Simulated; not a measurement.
# Cl6Cs2Ag2, PBE: a self-consistent calculation at fixed positions

Program: an electronic-structure code (development build), plane waves with its own PAW datasets. The cell is strained, with displaced atoms. It was generated, and needn't be a real material.

## Input

Lengths are in Å, energies in eV and positions fractional. Keys for the starting density, mixing and convergence are left out.

```yaml
crystal:
  lattice:
    - [0.019195, 7.273427, 0.001879]
    - [7.28447, 0.019195, 0.020822]
    - [3.636229, 3.644903, -5.43683]
  atoms:
    - { symbol: Cl, position: [0.225755, 0.213969, 0.995194] }
    - { symbol: Cl, position: [0.21369, 0.778999, 0.006501] }
    - { symbol: Cl, position: [0.787678, 0.78349, 0.998882] }
    - { symbol: Cl, position: [0.777405, 0.219815, 0.000647] }
    - { symbol: Cs, position: [0.746309, 0.244112, 0.500447] }
    - { symbol: Cs, position: [0.251175, 0.750068, 0.497229] }
    - { symbol: Ag, position: [0.506882, 0.495309, 0.999341] }
    - { symbol: Ag, position: [0.996096, 0.999308, 0.005054] }
    - { symbol: Cl, position: [0.292186, 0.289651, 0.417052] }
    - { symbol: Cl, position: [0.708076, 0.711247, 0.579975] }
kpoints:
  mp_grid: { grid: [3, 3, 4], shift: [0.0, 0.0, 0.0] }
magnetization:
  spin_polarized: false
scf:
  occupations: { method: fermi_dirac }
  lower_state_search: "off"
hamiltonian:
  pseudopotentials: { kind: paw }
  xc: pbe
basis:
  ecutwfc: 420
```

## Result

- Free energy: -33010.0709 eV per cell, -3301.0071 eV per atom (its zero depends on the PAW datasets)
- Energy extrapolated to zero smearing: -33010.0625 eV per cell
- Valence electrons: 98
- k-points at the start of the run: 19
- Spin: not polarised

Electrons near each atom are the smooth valence density's integral over a sphere (radii in Å: Cl 1.28, Cs 1.40, Ag 1.40). The spheres may overlap, only waves up to 11 Å⁻¹ are summed, and the values aren't ionic charges.

| Atom | Electrons |
|---|---|
| Cl 1 | 6.26 |
| Cl 2 | 6.25 |
| Cl 3 | 6.27 |
| Cl 4 | 6.26 |
| Cs 5 | 6.68 |
| Cs 6 | 6.68 |
| Ag 7 | 18.11 |
| Ag 8 | 18.47 |
| Cl 9 | 6.27 |
| Cl 10 | 6.27 |

Long-wave Fourier components of the smooth valence density, as its integral over the cell times exp(-iG·r), in electrons:

| h k l | d, Å | Re | Im |
|---|---|---|---|
| 0 1 0 | 6.072 | 2.04 | -0.38 |
| 1 0 0 | 6.051 | 1.27 | 1.10 |
| 1 0 1 | 6.048 | 1.66 | 0.46 |
| 0 1 1 | 6.040 | 1.80 | -1.02 |
| 0 0 1 | 5.448 | 33.4 | -0.68 |
| 1 1 1 | 5.160 | 32.7 | -0.28 |
| 1 -1 0 | 5.133 | 32.5 | -1.52 |
| 1 1 0 | 3.755 | 30.0 | 1.04 |
| 1 -1 1 | 3.743 | 29.7 | -1.56 |
| 1 1 2 | 3.738 | 30.0 | -0.48 |
| 1 -1 -1 | 3.729 | 29.9 | -1.45 |
| 0 2 1 | 3.642 | 29.2 | 0.82 |
| 2 0 1 | 3.637 | 29.0 | -0.41 |
| 0 1 -1 | 3.258 | 8.07 | 0.08 |

This state isn't known to be the ground state.
